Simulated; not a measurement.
# FeBr2, PBE: a self-consistent calculation at fixed positions

Program: an electronic-structure code (development build), plane waves with its own PAW datasets. The cell is strained, with displaced atoms. It was generated, and needn't be a real material.

## Input

Lengths are in Å, energies in eV and positions fractional. Keys for the starting density, mixing and convergence are left out.

```yaml
crystal:
  lattice:
    - [3.894561, -0.035566, 0.045239]
    - [-1.978082, 3.363872, -0.097972]
    - [0.0746, -0.143479, 6.105297]
  atoms:
    - { symbol: Fe, position: [0.988059, 0.990046, 0.001295] }
    - { symbol: Br, position: [0.659857, 0.335855, 0.231009] }
    - { symbol: Br, position: [0.3237, 0.667909, 0.760752] }
kpoints:
  mp_grid: { grid: [5, 5, 3], shift: [0.5, 0.5, 0.0] }
magnetization:
  spin_polarized: false
scf:
  occupations: { method: fermi_dirac }
  lower_state_search: "off"
hamiltonian:
  pseudopotentials: { kind: paw }
  xc: pbe
basis:
  ecutwfc: 420
```

## Result

- Free energy: -10046.7741 eV per cell, -3348.9247 eV per atom (its zero depends on the PAW datasets)
- Energy extrapolated to zero smearing: -10046.7276 eV per cell
- Valence electrons: 30
- k-points at the start of the run: 38
- Spin: not polarised

Electrons near each atom are the smooth valence density's integral over a sphere (radii in Å: Fe 1.40, Br 1.40). The spheres may overlap, only waves up to 11 Å⁻¹ are summed, and the values aren't ionic charges.

| Atom | Electrons |
|---|---|
| Fe 1 | 15.17 |
| Br 2 | 6.02 |
| Br 3 | 6.01 |

Long-wave Fourier components of the smooth valence density, as the integral over the cell of the density times exp(-iG·r), in electrons:

| h k l | d, Å | Re | Im |
|---|---|---|---|
| 0 0 1 | 6.099 | 15.6 | -0.08 |
| 1 -1 0 | 3.390 | 8.65 | -0.07 |
| 0 1 0 | 3.343 | 8.63 | 0.80 |
| 1 0 0 | 3.339 | 8.69 | 0.73 |
| 0 0 2 | 3.050 | 5.84 | -0.49 |
| 1 -1 1 | 3.019 | 6.26 | -0.43 |
| 0 1 -1 | 2.990 | 15.9 | 0.64 |
| 1 0 -1 | 2.933 | 6.27 | 0.81 |
| 1 0 1 | 2.925 | 15.6 | 1.08 |
| 1 -1 -1 | 2.910 | 15.5 | 0.40 |
| 0 1 1 | 2.877 | 6.38 | 0.55 |
| 1 -1 2 | 2.318 | 10.6 | 0.06 |
| 0 1 -2 | 2.306 | 11.4 | 0.65 |
| 1 0 -2 | 2.255 | 10.2 | 0.87 |

This state isn't known to be the ground state. Spin polarisation was switched off, and a magnetic state may lie much lower.
